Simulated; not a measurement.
# Tb4Pt4Ga4, a composed functional: a self-consistent calculation at fixed positions

Program: an electronic-structure code (development build), plane waves with its own PAW datasets. The cell is strained, with displaced atoms. It was generated, and needn't be a real material.

## Input

Lengths are in Å, energies in eV and positions fractional. Keys for the starting density, mixing and convergence are left out.

```yaml
crystal:
  lattice:
    - [7.071451, -0.021626, -0.056646]
    - [-0.013813, 4.386382, 0.028189]
    - [-0.062683, 0.048836, 7.784414]
  atoms:
    - { symbol: Tb, position: [0.974523, 0.240437, 0.714641] }
    - { symbol: Tb, position: [0.508096, 0.765619, 0.186529] }
    - { symbol: Tb, position: [0.465114, 0.249712, 0.790572] }
    - { symbol: Tb, position: [0.060814, 0.765702, 0.302296] }
    - { symbol: Pt, position: [0.225232, 0.259428, 0.122843] }
    - { symbol: Pt, position: [0.265895, 0.729952, 0.595196] }
    - { symbol: Pt, position: [0.724952, 0.231446, 0.372512] }
    - { symbol: Pt, position: [0.80155, 0.701143, 0.912302] }
    - { symbol: Ga, position: [0.342885, 0.241043, 0.411663] }
    - { symbol: Ga, position: [0.181815, 0.748626, 0.903093] }
    - { symbol: Ga, position: [0.828239, 0.277803, 0.083441] }
    - { symbol: Ga, position: [0.68638, 0.734483, 0.562238] }
kpoints:
  mp_grid: { grid: [3, 4, 3], shift: [0.0, 0.0, 0.5] }
magnetization:
  spin_polarized: false
scf:
  occupations: { method: fermi_dirac, width: 0.0976 }
hamiltonian:
  pseudopotentials: { kind: paw }
  xc: { exchange: r2scan, correlation: pbe }
basis:
  ecutwfc: 500
```

## Result

- Free energy: -105110.3316 eV per cell, -8759.1943 eV per atom (its zero depends on the PAW datasets)
- Energy extrapolated to zero smearing: -105110.1369 eV per cell
- Valence electrons: 200
- k-points at the start of the run: 19
- Spin: not polarised

Electrons near each atom are the smooth valence density's integral over a sphere (radii in Å: Tb 1.40, Pt 1.40, Ga 1.40). The spheres may overlap, only waves up to 11 Å⁻¹ are summed, and the values aren't ionic charges.

| Atom | Electrons |
|---|---|
| Tb 1 | 16.80 |
| Tb 2 | 16.83 |
| Tb 3 | 16.78 |
| Tb 4 | 16.91 |
| Pt 5 | 17.16 |
| Pt 6 | 17.17 |
| Pt 7 | 17.13 |
| Pt 8 | 17.15 |
| Ga 9 | 12.33 |
| Ga 10 | 12.25 |
| Ga 11 | 12.48 |
| Ga 12 | 12.01 |

Long-wave Fourier components of the smooth valence density, as its integral over the cell times exp(-iG·r), in electrons:

| h k l | d, Å | Re | Im |
|---|---|---|---|
| 0 0 1 | 7.783 | 1.38 | -5.10 |
| 1 0 0 | 7.071 | 1.93 | -6.56 |
| 1 0 -1 | 5.276 | 9.34 | -1.39 |
| 1 0 1 | 5.192 | 7.90 | 7.26 |
| 0 1 0 | 4.386 | -3.91 | -0.60 |
| 0 0 2 | 3.892 | -13.5 | 1.61 |
| 0 1 1 | 3.842 | -5.97 | -6.13 |
| 0 1 -1 | 3.801 | -3.90 | 4.12 |
| 1 -1 0 | 3.737 | -6.35 | -5.80 |
| 1 1 0 | 3.717 | 3.27 | -0.27 |
| 2 0 0 | 3.535 | -22.7 | 4.39 |
| 1 0 -2 | 3.433 | 9.95 | 4.62 |
| 1 -1 -1 | 3.395 | 3.32 | -4.79 |
| 1 0 2 | 3.386 | -11.6 | 11.2 |

This state isn't known to be the ground state.
